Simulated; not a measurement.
# Sc2P2O8, r2SCAN: a self-consistent calculation at fixed positions

Program: an electronic-structure code (development build), plane waves with its own PAW datasets. The cell matches entry 9001949 of the Crystallography Open Database, at 1.040 times its volume per atom.

## Input

Lengths are in Å, energies in eV and positions fractional. Keys for the starting density, mixing and convergence are left out.

```yaml
crystal:
  lattice:
    - [-3.33769752, 3.33769752, 2.94106417]
    - [3.33769752, -3.33769752, 2.94106417]
    - [3.33769752, 3.33769752, -2.94106417]
  atoms:
    - { symbol: Sc, position: [0.875, 0.125, 0.75] }
    - { symbol: Sc, position: [0.125, 0.875, 0.25] }
    - { symbol: P, position: [0.625, 0.375, 0.25] }
    - { symbol: P, position: [0.375, 0.625, 0.75] }
    - { symbol: O, position: [0.2767, 0.2067, 0.07] }
    - { symbol: O, position: [0.2067, 0.6367, 0.93] }
    - { symbol: O, position: [0.6367, 0.2067, 0.43] }
    - { symbol: O, position: [0.2067, 0.2767, 0.57] }
    - { symbol: O, position: [0.7233, 0.7933, 0.93] }
    - { symbol: O, position: [0.7933, 0.7233, 0.43] }
    - { symbol: O, position: [0.3633, 0.7933, 0.57] }
    - { symbol: O, position: [0.7933, 0.3633, 0.07] }
kpoints:
  mp_grid: { grid: [4, 4, 4], shift: [0.5, 0.5, 0.5] }
magnetization:
  spin_polarized: false
scf:
  occupations: { method: fermi_dirac }
  lower_state_search: "off"
hamiltonian:
  pseudopotentials: { kind: paw }
  xc: r2scan
basis:
  ecutwfc: 500
```

## Result

- Free energy: -10365.2413 eV per cell, -863.7701 eV per atom (its zero depends on the PAW datasets)
- Energy extrapolated to zero smearing: -10365.2413 eV per cell
- Valence electrons: 80
- k-points at the start of the run: 11
- Spin: not polarised

Electrons near each atom are the smooth valence density's integral over a sphere (radii in Å: Sc 1.40, P 1.39, O 0.95). The spheres may overlap, only waves up to 11 Å⁻¹ are summed, and the values aren't ionic charges.

| Atom | Electrons |
|---|---|
| Sc 1 | 9.57 |
| Sc 2 | 9.57 |
| P 3 | 9.40 |
| P 4 | 9.40 |
| O 5 | 5.93 |
| O 6 | 5.93 |
| O 7 | 5.93 |
| O 8 | 5.93 |
| O 9 | 5.93 |
| O 10 | 5.93 |
| O 11 | 5.93 |
| O 12 | 5.93 |

Long-wave Fourier components of the smooth valence density, as its integral over the cell times exp(-iG·r), in electrons:

| h k l | d, Å | Re | Im |
|---|---|---|---|
| 0 1 0 | 4.413 | 4.36 | 0.00 |
| 0 1 -1 | 4.413 | -4.36 | 0.00 |
| 1 0 0 | 4.413 | 4.36 | 0.00 |
| 1 0 -1 | 4.413 | 4.36 | 0.00 |
| 1 -1 1 | 3.338 | -24.0 | 0.00 |
| 1 -1 -1 | 3.338 | 24.0 | 0.00 |
| 0 1 1 | 2.662 | -3.31 | 0.00 |
| 0 1 -2 | 2.662 | 3.31 | 0.00 |
| 1 0 1 | 2.662 | 3.31 | 0.00 |
| 1 0 -2 | 2.662 | 3.31 | 0.00 |
| 1 -2 0 | 2.662 | 3.31 | 0.00 |
| 1 -2 1 | 2.662 | 3.31 | 0.00 |
| 2 -1 0 | 2.662 | 3.31 | 0.00 |
| 2 -1 -1 | 2.662 | -3.31 | 0.00 |

This state isn't known to be the ground state.
